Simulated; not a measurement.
# RhSm, r2SCAN: a self-consistent calculation at fixed positions

Program: an electronic-structure code (development build), plane waves with its own PAW datasets. The cell is strained, with displaced atoms. It was generated, and needn't be a real material.

## Input

Lengths are in Å, energies in eV and positions fractional. Keys for the starting density, mixing and convergence are left out.

```yaml
crystal:
  lattice:
    - [3.514221, -0.019361, 0.07877]
    - [-0.019361, 3.566048, 0.006391]
    - [0.07877, 0.006391, 3.461913]
  atoms:
    - { symbol: Rh, position: [0.870253, 0.054133, 0.984355], spin: 1.0 }
    - { symbol: Sm, position: [0.463293, 0.496657, 0.513522], spin: -1.0 }
kpoints:
  mp_grid: { grid: [5, 5, 5], shift: [0.5, 0.5, 0.5] }
magnetization:
  spin_polarized: true
scf:
  occupations: { method: fermi_dirac }
hamiltonian:
  pseudopotentials: { kind: paw }
  xc: r2scan
basis:
  ecutwfc: 500
```

## Result

- Free energy: -14674.2817 eV per cell, -7337.1408 eV per atom (its zero depends on the PAW datasets)
- Energy extrapolated to zero smearing: -14674.2261 eV per cell
- Valence electrons: 33
- k-points at the start of the run: 63
- Spin: collinear
- Total spin moment of the cell: about -5.4 μB

Electrons near each atom are the smooth valence density's integral over a sphere (radii in Å: Rh 1.40, Sm 1.40). The spheres may overlap, only waves up to 11 Å⁻¹ are summed, and the values aren't ionic charges. The spin moments are the program's own, from other spheres that don't overlap.

| Atom | Electrons | Spin moment, μB |
|---|---|---|
| Rh 1 | 16.27 | 0.27 |
| Sm 2 | 13.86 | -5.39 |

Long-wave Fourier components of the smooth valence density, as the integral over the cell of the density times exp(-iG·r), in electrons:

| h k l | d, Å | Re | Im |
|---|---|---|---|
| 0 1 0 | 3.566 | 1.45 | -4.32 |
| 1 0 0 | 3.511 | -1.43 | 6.58 |
| 0 0 1 | 3.459 | 2.14 | 2.03 |
| 1 0 1 | 2.522 | 12.6 | 8.27 |
| 1 -1 0 | 2.516 | 10.6 | 9.79 |
| 1 1 0 | 2.488 | 14.8 | 5.86 |
| 0 1 1 | 2.488 | 15.7 | -2.61 |
| 0 1 -1 | 2.478 | 15.0 | -3.05 |
| 1 0 -1 | 2.410 | 13.0 | 7.79 |
| 1 -1 1 | 2.064 | -3.24 | 5.92 |
| 1 1 1 | 2.054 | 0.47 | 2.86 |
| 1 -1 -1 | 2.007 | -1.71 | 4.29 |
| 1 1 -1 | 1.987 | 1.31 | 0.75 |
| 0 2 0 | 1.783 | 8.30 | -3.26 |

This state isn't known to be the ground state. An open f shell has many self-consistent states, and a run often ends in a higher one.
